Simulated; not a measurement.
# Be4Co4, PBE: a self-consistent calculation at fixed positions

Program: an electronic-structure code (development build), plane waves with its own PAW datasets. The cell is strained, with displaced atoms. It was generated, and needn't be a real material.

## Input

Lengths are in Å, energies in eV and positions fractional. Keys for the starting density, mixing and convergence are left out.

```yaml
crystal:
  lattice:
    - [5.252677, 0.063623, 0.028799]
    - [0.063623, 5.098835, 0.068243]
    - [0.0144, 0.034121, 2.559823]
  atoms:
    - { symbol: Be, position: [0.019234, 0.99268, 0.955214] }
    - { symbol: Be, position: [0.021957, 0.45646, 0.950798] }
    - { symbol: Be, position: [0.514486, 0.934469, 0.9601] }
    - { symbol: Be, position: [0.533407, 0.50895, 0.997092] }
    - { symbol: Co, position: [0.242633, 0.274053, 0.561406] }
    - { symbol: Co, position: [0.222941, 0.738136, 0.491298] }
    - { symbol: Co, position: [0.728023, 0.256923, 0.591315] }
    - { symbol: Co, position: [0.749642, 0.74717, 0.562331] }
kpoints:
  mp_grid: { grid: [4, 4, 7], shift: [0.5, 0.5, 0.0] }
magnetization:
  spin_polarized: false
scf:
  occupations: { method: fermi_dirac }
  lower_state_search: "off"
hamiltonian:
  pseudopotentials: { kind: paw }
  xc: pbe
basis:
  ecutwfc: 420
```

## Result

- Free energy: -20875.6714 eV per cell, -2609.4589 eV per atom (its zero depends on the PAW datasets)
- Energy extrapolated to zero smearing: -20875.5555 eV per cell
- Valence electrons: 76
- k-points at the start of the run: 56
- Spin: not polarised

Electrons near each atom are the smooth valence density's integral over a sphere (radii in Å: Be 1.31, Co 1.39). The spheres may overlap, only waves up to 11 Å⁻¹ are summed, and the values aren't ionic charges.

| Atom | Electrons |
|---|---|
| Be 1 | 2.79 |
| Be 2 | 3.45 |
| Be 3 | 2.97 |
| Be 4 | 3.11 |
| Co 5 | 17.32 |
| Co 6 | 17.33 |
| Co 7 | 17.29 |
| Co 8 | 17.46 |

Long-wave Fourier components of the smooth valence density, as its integral over the cell times exp(-iG·r), in electrons:

| h k l | d, Å | Re | Im |
|---|---|---|---|
| 1 0 0 | 5.251 | 1.17 | 0.16 |
| 0 1 0 | 5.096 | -4.44 | 0.47 |
| 1 1 0 | 3.703 | -0.39 | 5.04 |
| 1 -1 0 | 3.614 | 0.21 | -0.74 |
| 2 0 0 | 2.626 | -44.0 | -8.93 |
| 0 0 1 | 2.559 | -40.9 | 14.9 |
| 0 2 0 | 2.548 | -43.9 | 2.93 |
| 2 1 0 | 2.358 | 2.78 | 0.79 |
| 1 2 0 | 2.315 | 0.38 | -0.85 |
| 0 1 1 | 2.312 | 9.12 | -2.59 |
| 2 -1 0 | 2.311 | 3.27 | 0.54 |
| 1 0 1 | 2.310 | -7.45 | 1.05 |
| 1 0 -1 | 2.291 | 5.34 | 2.28 |
| 1 -2 0 | 2.271 | -1.79 | -0.37 |

This state isn't known to be the ground state.
